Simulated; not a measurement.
# Hg2O2, r2SCAN: a self-consistent calculation at fixed positions

Program: an electronic-structure code (development build), plane waves with its own PAW datasets. The cell is a known structure type with other elements put in, then strained and with its atoms displaced. It was generated, and needn't be a real material.

## Input

Lengths are in Å, energies in eV and positions fractional. Keys for the starting density, mixing and convergence are left out.

```yaml
crystal:
  lattice:
    - [1.900706, 3.314402, -0.001943]
    - [-1.91832, 3.324571, -0.011496]
    - [0.015291, -0.01242, 6.150581]
  atoms:
    - { symbol: Hg, position: [0.333948, 0.326893, 0.994305] }
    - { symbol: Hg, position: [0.69112, 0.667875, 0.478172] }
    - { symbol: O, position: [0.332603, 0.318471, 0.401038] }
    - { symbol: O, position: [0.639523, 0.717822, 0.86454] }
kpoints:
  mp_grid: { grid: [5, 5, 3], shift: [0.5, 0.5, 0.5] }
magnetization:
  spin_polarized: false
scf:
  occupations: { method: fermi_dirac, width: 0.012 }
  lower_state_search: "off"
hamiltonian:
  pseudopotentials: { kind: paw }
  xc: r2scan
basis:
  ecutwfc: 500
```

## Result

- Free energy: -28788.2192 eV per cell, -7197.0548 eV per atom (its zero depends on the PAW datasets)
- Energy extrapolated to zero smearing: -28788.2192 eV per cell
- Valence electrons: 52
- k-points at the start of the run: 38
- Spin: not polarised

Electrons near each atom are the smooth valence density's integral over a sphere (radii in Å: Hg 1.40, O 0.95). The spheres may overlap, only waves up to 11 Å⁻¹ are summed, and the values aren't ionic charges.

| Atom | Electrons |
|---|---|
| Hg 1 | 18.40 |
| Hg 2 | 18.48 |
| O 3 | 5.52 |
| O 4 | 5.49 |

Long-wave Fourier components of the smooth valence density, as the integral over the cell of the density times exp(-iG·r), in electrons:

| h k l | d, Å | Re | Im |
|---|---|---|---|
| 0 0 1 | 6.151 | -0.71 | -0.79 |
| 1 1 0 | 3.319 | -21.4 | 1.14 |
| 0 1 0 | 3.318 | -15.9 | 0.12 |
| 1 0 0 | 3.303 | -17.0 | 0.45 |
| 0 0 2 | 3.075 | 25.8 | 13.2 |
| 0 1 -1 | 2.928 | 4.92 | -16.4 |
| 1 1 -1 | 2.926 | -1.53 | 14.3 |
| 1 1 1 | 2.916 | 4.39 | 14.8 |
| 1 0 1 | 2.913 | -4.64 | -16.9 |
| 0 1 1 | 2.912 | -2.52 | -14.2 |
| 1 0 -1 | 2.907 | 0.96 | -16.0 |
| 0 1 -2 | 2.263 | -7.16 | 1.73 |
| 1 1 -2 | 2.260 | -12.4 | 8.14 |
| 1 0 2 | 2.253 | -9.76 | -5.97 |

This state isn't known to be the ground state.
